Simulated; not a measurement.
# H9Ca3Ni3, a composed functional +U: a self-consistent calculation at fixed positions

Program: an electronic-structure code (development build), plane waves with its own PAW datasets. The cell is a slab in vacuum. It was generated, and needn't be a real material.

## Input

Lengths are in Å, energies in eV and positions fractional. Keys for the starting density, mixing and convergence are left out.

```yaml
crystal:
  lattice:
    - [3.485742, 0.0, 0.0]
    - [0.033647, 3.488981, 0.0]
    - [0.0, 0.0, 25.64519212]
  atoms:
    - { symbol: H, position: [0.00413, 0.486518, 0.33144614] }
    - { symbol: H, position: [0.004023, 0.495361, 0.46573386] }
    - { symbol: H, position: [0.014499, 0.500757, 0.6030963] }
    - { symbol: H, position: [0.009011, 0.982423, 0.4009756] }
    - { symbol: H, position: [0.019307, 0.991786, 0.53205961] }
    - { symbol: H, position: [0.032417, 0.988015, 0.66814905] }
    - { symbol: H, position: [0.519744, 0.990929, 0.33333018] }
    - { symbol: H, position: [0.507123, 0.983525, 0.46814153] }
    - { symbol: H, position: [0.526023, 0.988105, 0.60331865] }
    - { symbol: Ca, position: [0.487063, 0.503988, 0.3993521] }
    - { symbol: Ca, position: [0.5264, 0.48973, 0.53469302] }
    - { symbol: Ca, position: [0.53496, 0.489542, 0.66855386] }
    - { symbol: Ni, position: [0.008367, 0.992022, 0.3339531] }
    - { symbol: Ni, position: [0.013181, 0.997309, 0.46711804] }
    - { symbol: Ni, position: [0.014785, 0.99942, 0.60135568] }
kpoints:
  mp_grid: { grid: [5, 5, 1], shift: [0.5, 0.5, 0.0] }
magnetization:
  spin_polarized: false
scf:
  occupations: { method: fermi_dirac, width: 0.0197 }
  lower_state_search: "off"
hamiltonian:
  pseudopotentials: { kind: paw }
  xc: { exchange: b88, correlation: lyp }
  hubbard:
    projectors: all-electron-ortho-atomic
    sites: [{ species: Ni, l: d, u_eff: 2.82 }]
efield:
  axis: 3
  dipole_correction: true
basis:
  ecutwfc: 420
```

## Result

- Free energy: -23157.5870 eV per cell, -1543.8391 eV per atom (its zero depends on the PAW datasets)
- Energy extrapolated to zero smearing: -23157.5848 eV per cell
- Valence electrons: 93
- k-points at the start of the run: 13
- Spin: not polarised

Electrons near each atom are the smooth valence density's integral over a sphere (radii in Å: H 0.66, Ca 1.40, Ni 1.38). The spheres may overlap, only waves up to 11 Å⁻¹ are summed, and the values aren't ionic charges.

| Atom | Electrons |
|---|---|
| H 1 | 0.68 |
| H 2 | 0.70 |
| H 3 | 0.71 |
| H 4 | 0.71 |
| H 5 | 0.72 |
| H 6 | 0.67 |
| H 7 | 0.68 |
| H 8 | 0.71 |
| H 9 | 0.71 |
| Ca 10 | 8.52 |
| Ca 11 | 8.54 |
| Ca 12 | 8.46 |
| Ni 13 | 17.74 |
| Ni 14 | 18.17 |
| Ni 15 | 18.12 |

Eigenvalues of the Hubbard occupation matrices (for one spin):

- Ni 13 3d: 0.69 0.90 0.97 0.97 0.98
- Ni 14 3d: 0.80 0.85 0.96 0.96 0.96
- Ni 15 3d: 0.85 0.87 0.95 0.95 0.95

Long-wave Fourier components of the smooth valence density, as its integral over the cell times exp(-iG·r), in electrons:

| h k l | d, Å | Re | Im |
|---|---|---|---|
| 0 0 1 | 25.645 | -70.2 | -4.07 |
| 0 0 2 | 12.823 | 21.3 | 2.77 |
| 0 0 3 | 8.548 | 15.2 | 3.06 |
| 0 0 4 | 6.411 | -18.4 | -6.11 |
| 0 0 5 | 5.129 | -0.05 | -0.19 |
| 0 0 6 | 4.274 | 13.3 | 14.0 |
| 0 0 7 | 3.664 | -8.11 | -25.4 |
| 0 1 0 | 3.489 | 27.3 | 0.65 |
| 1 0 0 | 3.486 | 27.4 | -1.59 |
| 0 1 1 | 3.457 | -19.7 | -9.77 |
| 0 1 -1 | 3.457 | -21.9 | 8.95 |
| 1 0 1 | 3.454 | -22.5 | -7.82 |
| 1 0 -1 | 3.454 | -19.2 | 10.8 |
| 0 1 2 | 3.367 | 5.32 | 6.01 |

This state isn't known to be the ground state.
